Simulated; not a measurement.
# As2Tl6S6, a composed functional: a self-consistent calculation at fixed positions

Program: an electronic-structure code (development build), plane waves with its own PAW datasets. The cell is a known structure type with other elements put in, at an estimated volume. It was generated, and needn't be a real material.

## Input

Lengths are in Å, energies in eV and positions fractional. Keys for the starting density, mixing and convergence are left out.

```yaml
crystal:
  lattice:
    - [5.773357, 3.333248, 3.096326]
    - [-5.773357, 3.333248, 3.096326]
    - [0.0, -6.666497, 3.096326]
  atoms:
    - { symbol: As, position: [0.0, 0.0, 0.0] }
    - { symbol: As, position: [0.5, 0.5, 0.5] }
    - { symbol: Tl, position: [0.481, 0.287, 0.937] }
    - { symbol: Tl, position: [0.937, 0.481, 0.287] }
    - { symbol: Tl, position: [0.287, 0.937, 0.481] }
    - { symbol: Tl, position: [0.437, 0.787, 0.981] }
    - { symbol: Tl, position: [0.787, 0.981, 0.437] }
    - { symbol: Tl, position: [0.981, 0.437, 0.787] }
    - { symbol: S, position: [0.605, 0.26, 0.29] }
    - { symbol: S, position: [0.29, 0.605, 0.26] }
    - { symbol: S, position: [0.26, 0.29, 0.605] }
    - { symbol: S, position: [0.79, 0.76, 0.105] }
    - { symbol: S, position: [0.76, 0.105, 0.79] }
    - { symbol: S, position: [0.105, 0.79, 0.76] }
kpoints:
  mp_grid: { grid: [3, 3, 3], shift: [0.0, 0.0, 0.0] }
magnetization:
  spin_polarized: false
scf:
  occupations: { method: fermi_dirac }
  lower_state_search: "off"
hamiltonian:
  pseudopotentials: { kind: paw }
  xc: { exchange: r2scan, correlation: pbe }
basis:
  ecutwfc: 500
```

## Result

- Free energy: -83901.5713 eV per cell, -5992.9694 eV per atom (its zero depends on the PAW datasets)
- Energy extrapolated to zero smearing: -83901.5425 eV per cell
- Valence electrons: 144
- k-points at the start of the run: 6
- Spin: not polarised

Electrons near each atom are the smooth valence density's integral over a sphere (radii in Å: As 1.40, Tl 1.40, S 1.32). The spheres may overlap, only waves up to 11 Å⁻¹ are summed, and the values aren't ionic charges.

| Atom | Electrons |
|---|---|
| As 1 | 13.75 |
| As 2 | 13.75 |
| Tl 3 | 11.30 |
| Tl 4 | 11.30 |
| Tl 5 | 11.30 |
| Tl 6 | 11.30 |
| Tl 7 | 11.30 |
| Tl 8 | 11.30 |
| S 9 | 5.34 |
| S 10 | 5.34 |
| S 11 | 5.34 |
| S 12 | 5.34 |
| S 13 | 5.34 |
| S 14 | 5.34 |

Long-wave Fourier components of the smooth valence density, as its integral over the cell times exp(-iG·r), in electrons:

| h k l | d, Å | Re | Im |
|---|---|---|---|
| 1 -1 0 | 5.773 | 0.77 | 0.00 |
| 0 1 -1 | 5.773 | 0.77 | 0.00 |
| 1 0 -1 | 5.773 | 0.77 | 0.00 |
| 1 0 1 | 4.212 | 16.6 | 4.43 |
| 1 1 0 | 4.212 | 16.6 | 4.43 |
| 0 1 1 | 4.212 | 16.6 | 4.43 |
| 2 0 -1 | 3.501 | 20.4 | -7.67 |
| 2 -1 0 | 3.501 | -20.4 | 7.67 |
| 0 2 -1 | 3.501 | -20.4 | 7.67 |
| 1 -2 0 | 3.501 | 20.4 | 7.67 |
| 0 1 -2 | 3.501 | 20.4 | 7.67 |
| 1 0 -2 | 3.501 | -20.4 | -7.67 |
| 2 0 0 | 3.403 | 23.2 | 19.5 |
| 0 2 0 | 3.403 | 23.2 | 19.5 |

This state isn't known to be the ground state.
